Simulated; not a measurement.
# SbBa2O6Nd, PBE: a self-consistent calculation at fixed positions

Program: an electronic-structure code (development build), plane waves with its own PAW datasets. The cell is a known structure type with other elements put in, then strained and with its atoms displaced. It was generated, and needn't be a real material.

## Input

Lengths are in Å, energies in eV and positions fractional. Keys for the starting density, mixing and convergence are left out.

```yaml
crystal:
  lattice:
    - [0.046282, 4.30662, 4.290366]
    - [4.291534, 0.007272, 4.329376]
    - [4.323418, 4.377515, -0.024612]
  atoms:
    - { symbol: Sb, position: [0.006544, 0.992516, 0.998498] }
    - { symbol: Ba, position: [0.24912, 0.244437, 0.248523] }
    - { symbol: Ba, position: [0.752146, 0.7494, 0.753423] }
    - { symbol: O, position: [0.758108, 0.233913, 0.236202] }
    - { symbol: O, position: [0.235932, 0.758013, 0.229125] }
    - { symbol: O, position: [0.231109, 0.769673, 0.762204] }
    - { symbol: O, position: [0.776183, 0.229299, 0.757945] }
    - { symbol: O, position: [0.240035, 0.230103, 0.767083] }
    - { symbol: O, position: [0.769728, 0.761264, 0.231658] }
    - { symbol: Nd, position: [0.498579, 0.501704, 0.500313] }
kpoints:
  mp_grid: { grid: [4, 4, 4], shift: [0.5, 0.0, 0.0] }
magnetization:
  spin_polarized: false
scf:
  occupations: { method: fermi_dirac }
  lower_state_search: "off"
hamiltonian:
  pseudopotentials: { kind: paw }
  xc: pbe
basis:
  ecutwfc: 420
```

## Result

- Free energy: -29128.3612 eV per cell, -2912.8361 eV per atom (its zero depends on the PAW datasets)
- Energy extrapolated to zero smearing: -29128.0504 eV per cell
- Valence electrons: 85
- k-points at the start of the run: 32
- Spin: not polarised

Electrons near each atom are the smooth valence density's integral over a sphere (radii in Å: Sb 1.40, Ba 1.40, O 0.95, Nd 1.40). The spheres may overlap, only waves up to 11 Å⁻¹ are summed, and the values aren't ionic charges.

| Atom | Electrons |
|---|---|
| Sb 1 | 13.80 |
| Ba 2 | 7.33 |
| Ba 3 | 7.33 |
| O 4 | 5.67 |
| O 5 | 5.69 |
| O 6 | 5.72 |
| O 7 | 5.67 |
| O 8 | 5.68 |
| O 9 | 5.69 |
| Nd 10 | 11.74 |

Long-wave Fourier components of the smooth valence density, as its integral over the cell times exp(-iG·r), in electrons:

| h k l | d, Å | Re | Im |
|---|---|---|---|
| 0 0 1 | 5.031 | 4.88 | 0.18 |
| 1 1 1 | 4.994 | 4.52 | 0.30 |
| 0 1 0 | 4.982 | 5.05 | 0.69 |
| 1 0 0 | 4.922 | 5.02 | -0.60 |
| 1 0 1 | 4.338 | 20.0 | -0.06 |
| 1 1 0 | 4.322 | 19.9 | 0.17 |
| 0 1 1 | 4.284 | 19.8 | 1.61 |
| 0 1 -1 | 3.084 | 13.9 | 0.10 |
| 1 1 2 | 3.076 | 13.9 | -0.81 |
| 1 2 1 | 3.048 | 13.7 | 1.01 |
| 2 1 1 | 3.039 | 13.7 | 0.65 |
| 1 0 -1 | 3.037 | 13.6 | -1.03 |
| 1 -1 0 | 3.021 | 13.5 | -1.04 |
| 1 0 2 | 2.635 | 1.32 | -0.29 |

This state isn't known to be the ground state.
